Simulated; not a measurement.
# Al2PbS4Se, r2SCAN: a self-consistent calculation at fixed positions

Program: an electronic-structure code (development build), plane waves with its own PAW datasets. The cell is a crystal's, with a point defect. It was generated, and needn't be a real material.

## Input

Lengths are in Å, energies in eV and positions fractional. Keys for the starting density, mixing and convergence are left out.

```yaml
crystal:
  lattice:
    - [-0.051435, 6.001106, 0.034858]
    - [5.92855, -0.051435, 0.015584]
    - [2.92399, 2.942252, -5.500515]
  atoms:
    - { symbol: Al, position: [0.4693, 0.468682, 0.999067] }
    - { symbol: Pb, position: [0.969904, 0.011918, 0.046495] }
    - { symbol: Al, position: [0.775192, 0.24324, 0.467684] }
    - { symbol: S, position: [0.402913, 0.403418, 0.753516] }
    - { symbol: S, position: [0.585565, 0.092816, 0.268089] }
    - { symbol: S, position: [0.842479, 0.83884, 0.769819] }
    - { symbol: S, position: [0.157145, 0.634292, 0.263313] }
    - { symbol: Se, position: [0.537374, 0.796688, 0.18847] }
kpoints:
  mp_grid: { grid: [4, 4, 3], shift: [0.5, 0.5, 0.0] }
magnetization:
  spin_polarized: false
scf:
  occupations: { method: fermi_dirac, width: 0.013 }
  lower_state_search: "off"
hamiltonian:
  pseudopotentials: { kind: paw }
  xc: r2scan
basis:
  ecutwfc: 500
```

## Result

- Free energy: -22101.1843 eV per cell, -2762.6480 eV per atom (its zero depends on the PAW datasets)
- Energy extrapolated to zero smearing: -22101.1843 eV per cell
- Valence electrons: 60
- k-points at the start of the run: 24
- Spin: not polarised

Electrons near each atom are the smooth valence density's integral over a sphere (radii in Å: Al 1.40, Pb 1.40, S 1.32, Se 1.40). The spheres may overlap, only waves up to 11 Å⁻¹ are summed, and the values aren't ionic charges.

| Atom | Electrons |
|---|---|
| Al 1 | 2.19 |
| Pb 2 | 12.23 |
| Al 3 | 1.74 |
| S 4 | 5.41 |
| S 5 | 5.70 |
| S 6 | 5.28 |
| S 7 | 5.40 |
| Se 8 | 15.59 |

Long-wave Fourier components of the smooth valence density, as its integral over the cell times exp(-iG·r), in electrons:

| h k l | d, Å | Re | Im |
|---|---|---|---|
| 0 0 1 | 5.525 | 15.8 | -16.3 |
| 1 0 0 | 5.299 | -6.63 | 6.32 |
| 1 0 1 | 5.247 | 5.18 | 11.1 |
| 0 1 0 | 5.236 | 12.8 | 12.7 |
| 0 1 1 | 5.212 | 21.7 | -3.14 |
| 1 -1 0 | 4.254 | 8.91 | 16.0 |
| 1 1 1 | 4.181 | -3.43 | 0.74 |
| 1 -1 -1 | 3.378 | -2.01 | -4.73 |
| 1 -1 1 | 3.363 | 21.5 | 17.2 |
| 1 1 0 | 3.353 | 2.75 | 2.79 |
| 1 1 2 | 3.315 | 4.36 | -3.71 |
| 1 0 -1 | 3.156 | 1.48 | -5.71 |
| 0 1 -1 | 3.136 | -0.92 | 10.6 |
| 1 0 2 | 3.123 | 17.4 | 3.02 |

This state isn't known to be the ground state.
